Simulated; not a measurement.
# AsC3H7, PBE: a self-consistent calculation at fixed positions

Program: an electronic-structure code (development build), plane waves with its own PAW datasets. The system is an isolated atom, molecule or cluster in a periodic box.

## Input

Lengths are in Å, energies in eV and positions fractional. Keys for the starting density, mixing and convergence are left out.

```yaml
crystal:
  lattice:
    - [14.291466, 0.0, 0.0]
    - [0.0, 14.880653, 0.0]
    - [0.0, 0.0, 17.027254]
  atoms:
    - { symbol: As, position: [0.447517928, 0.480260048, 0.401314841] }
    - { symbol: C, position: [0.524352614, 0.544912696, 0.478379776] }
    - { symbol: C, position: [0.531924141, 0.491704306, 0.552482105] }
    - { symbol: C, position: [0.463106181, 0.496194854, 0.606763769] }
    - { symbol: H, position: [0.461602349, 0.388737915, 0.437163113] }
    - { symbol: H, position: [0.522926644, 0.46989674, 0.339730288] }
    - { symbol: H, position: [0.595235787, 0.556715549, 0.45379751] }
    - { symbol: H, position: [0.491945988, 0.611262085, 0.490844564] }
    - { symbol: H, position: [0.59151619, 0.452302989, 0.563231912] }
    - { symbol: H, position: [0.404764213, 0.539435243, 0.595525043] }
    - { symbol: H, position: [0.469332633, 0.457585405, 0.660269712] }
kpoints:
  mp_grid: { grid: [1, 1, 1], shift: [0.0, 0.0, 0.0] }
magnetization:
  spin_polarized: false
scf:
  occupations: { method: fixed }
  lower_state_search: "off"
hamiltonian:
  pseudopotentials: { kind: paw }
  xc: pbe
basis:
  ecutwfc: 420
```

## Result

- Free energy: -5719.5459 eV per cell, -519.9587 eV per atom (its zero depends on the PAW datasets)
- Valence electrons: 34
- k-points at the start of the run: 1
- Spin: not polarised

Electrons near each atom are the smooth valence density's integral over a sphere (radii in Å: As 1.40, C 1.06, H 0.66). The spheres may overlap, only waves up to 11 Å⁻¹ are summed, and the values aren't ionic charges.

| Atom | Electrons |
|---|---|
| As 1 | 14.52 |
| C 2 | 4.49 |
| C 3 | 4.65 |
| C 4 | 4.58 |
| H 5 | 0.71 |
| H 6 | 0.71 |
| H 7 | 0.85 |
| H 8 | 0.85 |
| H 9 | 0.92 |
| H 10 | 0.89 |
| H 11 | 0.88 |

Long-wave Fourier components of the smooth valence density, as its integral over the cell times exp(-iG·r), in electrons:

| h k l | d, Å | Re | Im |
|---|---|---|---|
| 0 0 1 | 17.027 | -28.3 | -5.19 |
| 0 1 0 | 14.881 | -32.4 | -1.19 |
| 1 0 0 | 14.291 | -31.7 | -4.13 |
| 0 1 1 | 11.205 | 26.1 | 5.57 |
| 0 1 -1 | 11.205 | 27.8 | -4.32 |
| 1 0 1 | 10.947 | 24.5 | 7.77 |
| 1 0 -1 | 10.947 | 28.3 | -1.82 |
| 1 1 0 | 10.308 | 29.4 | 5.12 |
| 1 -1 0 | 10.308 | 31.0 | 2.91 |
| 1 1 1 | 8.818 | -21.7 | -7.53 |
| 1 1 -1 | 8.818 | -27.1 | 0.61 |
| 1 -1 1 | 8.818 | -24.7 | -7.39 |
| 1 -1 -1 | 8.818 | -26.8 | 2.74 |
| 0 0 2 | 8.514 | 14.5 | 8.17 |

This state isn't known to be the ground state.
